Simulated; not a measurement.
# O, a composed functional: a self-consistent calculation at fixed positions

Program: an electronic-structure code (development build), plane waves with its own PAW datasets. The system is an isolated atom, molecule or cluster in a periodic box.

## Input

Lengths are in Å, energies in eV and positions fractional. Keys for the starting density, mixing and convergence are left out.

```yaml
crystal:
  lattice:
    - [8.988628, 0.0, 0.0]
    - [0.0, 9.441606, 0.0]
    - [0.0, 0.0, 11.183188]
  atoms:
    - { symbol: O, position: [0.745787, 0.123956, 0.528381] }
kpoints:
  mp_grid: { grid: [1, 1, 1], shift: [0.0, 0.0, 0.0] }
magnetization:
  spin_polarized: false
scf:
  occupations: { method: fermi_dirac }
  lower_state_search: "off"
hamiltonian:
  pseudopotentials: { kind: paw }
  xc: { exchange: { pbe: 0.4, rpbe: 0.6 }, correlation: pbesol }
basis:
  ecutwfc: 420
```

## Result

- Free energy: -562.8571 eV per cell, -562.8571 eV per atom (its zero depends on the PAW datasets)
- Energy extrapolated to zero smearing: -562.6662 eV per cell
- Valence electrons: 6
- k-points at the start of the run: 1
- Spin: not polarised

Electrons near each atom are the smooth valence density's integral over a sphere (radii in Å: O 0.95). The spheres may overlap, only waves up to 11 Å⁻¹ are summed, and the values aren't ionic charges.

| Atom | Electrons |
|---|---|
| O 1 | 5.00 |

Long-wave Fourier components of the smooth valence density, as its integral over the cell times exp(-iG·r), in electrons:

| h k l | d, Å | Re | Im |
|---|---|---|---|
| 0 0 1 | 11.183 | -5.74 | 1.03 |
| 0 1 0 | 9.442 | 4.10 | -4.05 |
| 1 0 0 | 8.989 | -0.15 | 5.74 |
| 0 1 1 | 7.214 | -3.23 | 4.58 |
| 0 1 -1 | 7.214 | -4.62 | 3.17 |
| 1 0 1 | 7.006 | -0.84 | -5.52 |
| 1 0 -1 | 7.006 | 1.14 | -5.47 |
| 1 1 0 | 6.510 | 3.77 | 4.03 |
| 1 -1 0 | 6.510 | -3.98 | 3.83 |
| 1 1 1 | 5.626 | -4.31 | -3.21 |
| 1 1 -1 | 5.626 | -2.92 | -4.51 |
| 1 -1 1 | 5.626 | 3.15 | -4.35 |
| 1 -1 -1 | 5.626 | 4.47 | -2.98 |
| 0 0 2 | 5.592 | 5.03 | -1.87 |

This state isn't known to be the ground state.
